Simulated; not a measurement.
# Ba2Zn2F8, BLYP: a self-consistent calculation at fixed positions

Program: an electronic-structure code (development build), plane waves with its own PAW datasets. The cell matches entry 2104449 of the Crystallography Open Database, at 0.986 times its volume per atom.

## Input

Lengths are in Å, energies in eV and positions fractional. Keys for the starting density, mixing and convergence are left out.

```yaml
crystal:
  lattice:
    - [2.08571974, 7.22329079, 0.0]
    - [2.08571974, -7.22329079, 0.0]
    - [0.0, 0.0, -5.8090532]
  atoms:
    - { symbol: Ba, position: [0.8521, 0.1479, 0.4629] }
    - { symbol: Ba, position: [0.1479, 0.8521, 0.9629] }
    - { symbol: Zn, position: [0.41289, 0.58711, 0.0] }
    - { symbol: Zn, position: [0.58711, 0.41289, 0.5] }
    - { symbol: F, position: [0.3027, 0.6973, 0.2004] }
    - { symbol: F, position: [0.6973, 0.3027, 0.7004] }
    - { symbol: F, position: [0.3297, 0.6703, 0.7377] }
    - { symbol: F, position: [0.6703, 0.3297, 0.2377] }
    - { symbol: F, position: [0.4707, 0.5293, 0.3273] }
    - { symbol: F, position: [0.5293, 0.4707, 0.8273] }
    - { symbol: F, position: [0.9217, 0.0783, 0.0169] }
    - { symbol: F, position: [0.0783, 0.9217, 0.5169] }
kpoints:
  mp_grid: { grid: [5, 5, 3], shift: [0.0, 0.0, 0.0] }
magnetization:
  spin_polarized: false
scf:
  occupations: { method: tetrahedron }
  lower_state_search: "off"
hamiltonian:
  pseudopotentials: { kind: paw }
  xc: blyp
basis:
  ecutwfc: 420
```

## Result

- Free energy: -25095.8139 eV per cell, -2091.3178 eV per atom (its zero depends on the PAW datasets)
- Valence electrons: 100
- k-points at the start of the run: 18
- Spin: not polarised

Electrons near each atom are the smooth valence density's integral over a sphere (radii in Å: Ba 1.40, Zn 1.40, F 0.96). The spheres may overlap, only waves up to 11 Å⁻¹ are summed, and the values aren't ionic charges.

| Atom | Electrons |
|---|---|
| Ba 1 | 7.34 |
| Ba 2 | 7.34 |
| Zn 3 | 11.74 |
| Zn 4 | 11.74 |
| F 5 | 6.75 |
| F 6 | 6.75 |
| F 7 | 6.74 |
| F 8 | 6.74 |
| F 9 | 6.74 |
| F 10 | 6.74 |
| F 11 | 6.72 |
| F 12 | 6.72 |

Long-wave Fourier components of the smooth valence density, as its integral over the cell times exp(-iG·r), in electrons:

| h k l | d, Å | Re | Im |
|---|---|---|---|
| 1 -1 0 | 7.223 | 7.66 | 0.00 |
| 1 -1 1 | 4.527 | 4.57 | 16.6 |
| 1 -1 -1 | 4.527 | -4.57 | 16.6 |
| 0 1 0 | 4.008 | -21.2 | 0.00 |
| 1 0 0 | 4.008 | -21.2 | 0.00 |
| 2 -2 0 | 3.612 | -16.2 | 0.00 |
| 0 1 1 | 3.299 | 0.08 | 11.6 |
| 0 1 -1 | 3.299 | -0.08 | 11.6 |
| 1 0 1 | 3.299 | -0.08 | -11.6 |
| 1 0 -1 | 3.299 | 0.08 | -11.6 |
| 1 -2 0 | 3.153 | 6.43 | 0.00 |
| 2 -1 0 | 3.153 | 6.43 | 0.00 |
| 2 -2 1 | 3.067 | 6.67 | 21.8 |
| 2 -2 -1 | 3.067 | -6.67 | 21.8 |

This state isn't known to be the ground state.
